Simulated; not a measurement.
# Pd2Br6, PBE with spin-orbit coupling: a self-consistent calculation at fixed positions

Program: an electronic-structure code (development build), plane waves with its own PAW datasets. The cell is a known structure type with other elements put in, then strained and with its atoms displaced. It was generated, and needn't be a real material.

## Input

Lengths are in Å, energies in eV and positions fractional. Keys for the starting density, mixing and convergence are left out.

```yaml
crystal:
  lattice:
    - [6.523993, 0.184651, -0.157209]
    - [-3.102084, 5.438524, 0.079655]
    - [-0.141979, 0.001095, 5.857463]
  atoms:
    - { symbol: Pd, position: [0.978854, 0.982678, 0.00642], spin: 1, spin_axis: [-0.02423, 0.00019, 0.99971] }
    - { symbol: Pd, position: [0.993014, 0.020888, 0.497551], spin: 1, spin_axis: [-0.02423, 0.00019, 0.99971] }
    - { symbol: Br, position: [0.328111, 0.2832, 0.274129] }
    - { symbol: Br, position: [0.997113, 0.31546, 0.701339] }
    - { symbol: Br, position: [0.6674, 0.011876, 0.255418] }
    - { symbol: Br, position: [0.697951, 0.67681, 0.767614] }
    - { symbol: Br, position: [0.97973, 0.651486, 0.246887] }
    - { symbol: Br, position: [0.300236, 0.003728, 0.720982] }
kpoints:
  mp_grid: { grid: [3, 3, 3], shift: [0.5, 0.5, 0.0] }
magnetization:
  noncollinear: true
  spin_orbit: true
scf:
  occupations: { method: gaussian, width: 0.0665 }
hamiltonian:
  pseudopotentials: { kind: paw_fr }
  xc: pbe
basis:
  ecutwfc: 420
```

## Result

- Free energy: -30651.4478 eV per cell, -3831.4310 eV per atom (its zero depends on the PAW datasets)
- Energy extrapolated to zero smearing: -30651.4395 eV per cell
- Valence electrons: 78
- k-points at the start of the run: 27
- Spin: spinor wavefunctions
- Total spin moment of the cell: about (0.9, -0.2, 0.2) μB

Electrons near each atom are the smooth valence density's integral over a sphere (radii in Å: Pd 1.40, Br 1.40). The spheres may overlap, only waves up to 11 Å⁻¹ are summed, and the values aren't ionic charges. The spin moments are the program's own, under a smooth weight round each atom that overlaps its neighbours', so an atom can show some of a neighbour's spin and they needn't add up to the total.

| Atom | Electrons | Spin moment (x, y, z), μB |
|---|---|---|
| Pd 1 | 17.31 | 0.26, -0.05, 0.05 |
| Pd 2 | 17.60 | 0.09, -0.03, 0.04 |
| Br 3 | 6.05 | 0.07, -0.02, 0.02 |
| Br 4 | 6.23 | 0.04, -0.02, 0.01 |
| Br 5 | 6.05 | 0.07, -0.01, 0.01 |
| Br 6 | 6.10 | 0.05, -0.01, 0.01 |
| Br 7 | 6.03 | 0.05, -0.02, 0.01 |
| Br 8 | 6.09 | 0.08, -0.01, 0.02 |

Long-wave Fourier components of the smooth valence density, as its integral over the cell times exp(-iG·r), in electrons:

| h k l | d, Å | Re | Im |
|---|---|---|---|
| 0 0 1 | 5.852 | -2.94 | -1.22 |
| 1 0 0 | 5.755 | 33.3 | 3.46 |
| 0 1 0 | 5.524 | 32.7 | -1.79 |
| 1 -1 0 | 5.474 | 31.8 | 0.37 |
| 1 0 -1 | 4.191 | -1.36 | 2.38 |
| 1 -1 -1 | 4.084 | 1.38 | -3.51 |
| 0 1 1 | 4.022 | -1.34 | 4.63 |
| 1 0 1 | 4.021 | -0.27 | 3.31 |
| 0 1 -1 | 4.012 | 0.38 | 6.55 |
| 1 -1 1 | 3.917 | 0.46 | -1.67 |
| 1 1 0 | 3.287 | 13.5 | 0.93 |
| 2 -1 0 | 3.255 | 14.6 | 4.15 |
| 1 -2 0 | 3.130 | 15.8 | 2.98 |
| 0 0 2 | 2.926 | 7.31 | -1.62 |

This state isn't known to be the ground state.
